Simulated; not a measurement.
# BaO3, PBE: a self-consistent calculation at fixed positions

Program: an electronic-structure code (development build), plane waves with its own PAW datasets. The cell is a crystal's, with a point defect. It was generated, and needn't be a real material.

## Input

Lengths are in Å, energies in eV and positions fractional. Keys for the starting density, mixing and convergence are left out.

```yaml
crystal:
  lattice:
    - [4.492169, -0.003207, -0.023306]
    - [-0.003207, 4.460403, -0.020468]
    - [-0.023306, -0.020468, 4.454206]
  atoms:
    - { symbol: Ba, position: [0.992141, 0.071997, 0.952616] }
    - { symbol: O, position: [0.449104, 0.49983, 0.030994] }
    - { symbol: O, position: [0.929343, 0.522121, 0.487158] }
    - { symbol: O, position: [0.438095, 0.933937, 0.498193] }
kpoints:
  mp_grid: { grid: [4, 4, 4], shift: [0.5, 0.5, 0.0] }
magnetization:
  spin_polarized: false
scf:
  occupations: { method: gaussian, width: 0.1481 }
hamiltonian:
  pseudopotentials: { kind: paw }
  xc: pbe
basis:
  ecutwfc: 420
```

## Result

- Free energy: -7643.6464 eV per cell, -1910.9116 eV per atom (its zero depends on the PAW datasets)
- Energy extrapolated to zero smearing: -7643.5804 eV per cell
- Valence electrons: 28
- k-points at the start of the run: 32
- Spin: not polarised

Electrons near each atom are the smooth valence density's integral over a sphere (radii in Å: Ba 1.40, O 0.95). The spheres may overlap, only waves up to 11 Å⁻¹ are summed, and the values aren't ionic charges.

| Atom | Electrons |
|---|---|
| Ba 1 | 7.27 |
| O 2 | 5.21 |
| O 3 | 5.20 |
| O 4 | 5.19 |

Long-wave Fourier components of the smooth valence density, as its integral over the cell times exp(-iG·r), in electrons:

| h k l | d, Å | Re | Im |
|---|---|---|---|
| 1 0 0 | 4.492 | 0.65 | -1.11 |
| 0 1 0 | 4.460 | -0.53 | 0.34 |
| 0 0 1 | 4.454 | 0.14 | 0.18 |
| 1 0 -1 | 3.179 | -0.29 | -3.10 |
| 1 -1 0 | 3.167 | -0.68 | 0.85 |
| 0 1 -1 | 3.166 | -1.40 | -6.20 |
| 1 1 0 | 3.163 | 0.30 | -4.65 |
| 1 0 1 | 3.146 | -0.72 | 0.20 |
| 0 1 1 | 3.137 | -0.35 | -1.82 |
| 1 1 -1 | 2.596 | 11.8 | 3.85 |
| 1 -1 -1 | 2.582 | 13.0 | 4.12 |
| 1 -1 1 | 2.580 | 12.4 | 4.61 |
| 1 1 1 | 2.562 | 12.4 | 4.44 |
| 2 0 0 | 2.246 | 8.75 | 7.09 |

This state isn't known to be the ground state.
